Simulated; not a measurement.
# ErCo5, PBE: a self-consistent calculation at fixed positions

Program: an electronic-structure code (development build), plane waves with its own PAW datasets. The cell matches entry 1524175 of the Crystallography Open Database, at 1.001 times its volume per atom.

## Input

Lengths are in Å, energies in eV and positions fractional. Keys for the starting density, mixing and convergence are left out.

```yaml
crystal:
  lattice:
    - [2.435599, 4.218577, 0.0]
    - [-2.435599, 4.218577, 0.0]
    - [0.0, 0.0, 4.002984]
  atoms:
    - { symbol: Er, position: [0.0, 0.0, 0.0] }
    - { symbol: Co, position: [0.5, 0.5, 0.5] }
    - { symbol: Co, position: [0.5, 0.0, 0.5] }
    - { symbol: Co, position: [0.0, 0.5, 0.5] }
    - { symbol: Co, position: [0.3333, 0.3334, 0.0] }
    - { symbol: Co, position: [0.6666, 0.6667, 0.0] }
kpoints:
  mp_grid: { grid: [4, 4, 5], shift: [0.0, 0.0, 0.0] }
magnetization:
  spin_polarized: false
scf:
  occupations: { method: fermi_dirac }
  lower_state_search: "off"
hamiltonian:
  pseudopotentials: { kind: paw }
  xc: pbe
basis:
  ecutwfc: 420
```

## Result

- Free energy: -37716.4110 eV per cell, -6286.0685 eV per atom (its zero depends on the PAW datasets)
- Energy extrapolated to zero smearing: -37715.9454 eV per cell
- Valence electrons: 107
- k-points at the start of the run: 21
- Spin: not polarised

Electrons near each atom are the smooth valence density's integral over a sphere (radii in Å: Er 1.40, Co 1.39). The spheres may overlap, only waves up to 11 Å⁻¹ are summed, and the values aren't ionic charges.

| Atom | Electrons |
|---|---|
| Er 1 | 20.10 |
| Co 2 | 16.94 |
| Co 3 | 16.94 |
| Co 4 | 16.94 |
| Co 5 | 16.91 |
| Co 6 | 16.91 |

Long-wave Fourier components of the smooth valence density, as its integral over the cell times exp(-iG·r), in electrons:

| h k l | d, Å | Re | Im |
|---|---|---|---|
| 0 1 0 | 4.219 | -11.5 | 0.00 |
| 1 0 0 | 4.219 | -11.5 | 0.00 |
| 1 1 0 | 4.219 | -11.5 | 0.00 |
| 0 0 1 | 4.003 | 2.83 | 0.00 |
| 0 1 1 | 2.904 | 14.2 | 0.00 |
| 0 1 -1 | 2.904 | 14.2 | 0.00 |
| 1 0 1 | 2.904 | 14.2 | 0.00 |
| 1 0 -1 | 2.904 | 14.2 | 0.00 |
| 1 1 1 | 2.904 | 14.2 | 0.00 |
| 1 1 -1 | 2.904 | 14.2 | 0.00 |
| 1 -1 0 | 2.436 | 23.4 | 0.01 |
| 1 2 0 | 2.436 | 23.4 | -0.01 |
| 2 1 0 | 2.436 | 23.4 | 0.01 |
| 0 2 0 | 2.109 | 30.7 | 0.01 |

This state isn't known to be the ground state.
